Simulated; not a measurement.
# Cd2As2Ca, a composed functional: a self-consistent calculation at fixed positions

Program: an electronic-structure code (development build), plane waves with its own PAW datasets. The cell is a known structure type with other elements put in, at an estimated volume. It was generated, and needn't be a real material.

## Input

Lengths are in Å, energies in eV and positions fractional. Keys for the starting density, mixing and convergence are left out.

```yaml
crystal:
  lattice:
    - [2.230315, 3.863017, 0.0]
    - [-2.230315, 3.863017, 0.0]
    - [0.0, 0.0, 7.289182]
  atoms:
    - { symbol: Cd, position: [0.3333, 0.3334, 0.6297] }
    - { symbol: Cd, position: [0.6667, 0.6666, 0.3703] }
    - { symbol: As, position: [0.3333, 0.3334, 0.2387] }
    - { symbol: As, position: [0.6667, 0.6666, 0.7613] }
    - { symbol: Ca, position: [0.0, 0.0, 0.0] }
kpoints:
  mp_grid: { grid: [3, 3, 2], shift: [0, 0, 0] }
magnetization:
  spin_polarized: false
scf:
  occupations: { method: methfessel_paxton, width: 0.1532 }
hamiltonian:
  pseudopotentials: { kind: paw }
  xc:
    exchange: pbe
    correlation: pbe
    exx: [{ coeff: 0.235, omega: 1.074 }, { coeff: 0.035 }]
basis:
  ecutwfc: 420
```

## Result

The hybrid ran on the mesh above. Its free energy and density were then corrected to a 5×5×3 mesh, by adding the change that a PBE run showed between the two meshes.

- Free energy: -28049.2103 eV per cell, -5609.8421 eV per atom (its zero depends on the PAW datasets)
- Valence electrons: 80
- k-points at the start of the run: 8
- Spin: not polarised

Electrons near each atom are the smooth valence density's integral over a sphere (radii in Å: Cd 1.40, As 1.40, Ca 1.40). The spheres may overlap, only waves up to 11 Å⁻¹ are summed, and the values aren't ionic charges.

| Atom | Electrons |
|---|---|
| Cd 1 | 18.72 |
| Cd 2 | 18.72 |
| As 3 | 14.10 |
| As 4 | 14.10 |
| Ca 5 | 8.37 |

Long-wave Fourier components of the smooth valence density, as its integral over the cell times exp(-iG·r), in electrons:

| h k l | d, Å | Re | Im |
|---|---|---|---|
| 0 0 1 | 7.289 | -14.6 | 0.00 |
| 0 1 0 | 3.863 | -20.5 | 0.00 |
| 1 1 0 | 3.863 | -20.5 | 0.00 |
| 1 0 0 | 3.863 | -20.5 | 0.00 |
| 0 0 2 | 3.645 | -17.8 | 0.00 |
| 0 1 1 | 3.413 | 14.8 | 0.00 |
| 0 1 -1 | 3.413 | 15.9 | 0.00 |
| 1 1 1 | 3.413 | 15.9 | 0.00 |
| 1 1 -1 | 3.413 | 14.7 | 0.00 |
| 1 0 1 | 3.413 | 14.7 | 0.00 |
| 1 0 -1 | 3.413 | 15.9 | 0.00 |
| 0 1 2 | 2.651 | -8.66 | 0.00 |
| 0 1 -2 | 2.651 | 38.4 | 0.00 |
| 1 1 2 | 2.651 | 38.4 | 0.00 |

This state isn't known to be the ground state.
